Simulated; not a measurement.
# Cl6Ti2Ba2, r2SCAN: a self-consistent calculation at fixed positions

Program: an electronic-structure code (development build), plane waves with its own PAW datasets. The cell is a known structure type with other elements put in, at an estimated volume. It was generated, and needn't be a real material.

## Input

Lengths are in Å, energies in eV and positions fractional. Keys for the starting density, mixing and convergence are left out.

```yaml
crystal:
  lattice:
    - [3.47622837, 6.02100037, 0.0]
    - [-3.47622837, 6.02100037, 0.0]
    - [0.0, 0.0, 5.8526259]
  atoms:
    - { symbol: Cl, position: [0.2964, 0.8518, 0.5] }
    - { symbol: Cl, position: [0.8518, 0.8518, 0.5] }
    - { symbol: Cl, position: [0.8518, 0.2964, 0.5] }
    - { symbol: Ti, position: [0.0, 0.0, 0.25594] }
    - { symbol: Ti, position: [0.0, 0.0, 0.74406] }
    - { symbol: Ba, position: [0.3333, 0.3334, 0.5] }
    - { symbol: Ba, position: [0.6667, 0.6666, 0.0] }
    - { symbol: Cl, position: [0.7036, 0.1482, 0.0] }
    - { symbol: Cl, position: [0.1482, 0.1482, 0.0] }
    - { symbol: Cl, position: [0.1482, 0.7036, 0.0] }
  symmetry: { detect: false, time_reversal: true }
kpoints:
  mp_grid: { grid: [3, 3, 3], shift: [0.0, 0.0, 0.0] }
magnetization:
  spin_polarized: true
scf:
  occupations: { method: fermi_dirac }
  lower_state_search: "off"
hamiltonian:
  pseudopotentials: { kind: paw }
  xc: r2scan
basis:
  ecutwfc: 500
```

## Result

- Free energy: -23455.7133 eV per cell, -2345.5713 eV per atom (its zero depends on the PAW datasets)
- Energy extrapolated to zero smearing: -23455.6510 eV per cell
- Valence electrons: 86
- k-points at the start of the run: 14
- Spin: collinear
- Total spin moment of the cell: about 0.0 μB

Electrons near each atom are the smooth valence density's integral over a sphere (radii in Å: Cl 1.28, Ti 1.40, Ba 1.40). The spheres may overlap, only waves up to 11 Å⁻¹ are summed, and the values aren't ionic charges. The spin moments are the program's own, from other spheres that don't overlap.

| Atom | Electrons | Spin moment, μB |
|---|---|---|
| Cl 1 | 6.44 | 0.00 |
| Cl 2 | 6.44 | 0.00 |
| Cl 3 | 6.44 | 0.00 |
| Ti 4 | 11.73 | -1.29 |
| Ti 5 | 11.73 | 1.29 |
| Ba 6 | 7.29 | 0.00 |
| Ba 7 | 7.28 | 0.00 |
| Cl 8 | 6.41 | 0.00 |
| Cl 9 | 6.41 | 0.00 |
| Cl 10 | 6.41 | 0.00 |

Long-wave Fourier components of the smooth valence density, as its integral over the cell times exp(-iG·r), in electrons:

| h k l | d, Å | Re | Im |
|---|---|---|---|
| 0 1 0 | 6.021 | 24.5 | 0.00 |
| 1 0 0 | 6.021 | 24.5 | 0.00 |
| 1 1 0 | 6.021 | 24.5 | 0.00 |
| 0 0 1 | 5.853 | -0.79 | 0.00 |
| 0 1 1 | 4.197 | -0.70 | 2.81 |
| 0 1 -1 | 4.197 | -0.70 | 2.81 |
| 1 0 1 | 4.197 | -0.70 | 2.81 |
| 1 0 -1 | 4.197 | -0.70 | 2.81 |
| 1 1 1 | 4.197 | -0.70 | -2.81 |
| 1 1 -1 | 4.197 | -0.70 | -2.81 |
| 1 -1 0 | 3.476 | 17.6 | 0.00 |
| 1 2 0 | 3.476 | 17.6 | 0.00 |
| 2 1 0 | 3.476 | 17.6 | 0.00 |
| 0 2 0 | 3.010 | 1.53 | 0.00 |

This state isn't known to be the ground state.
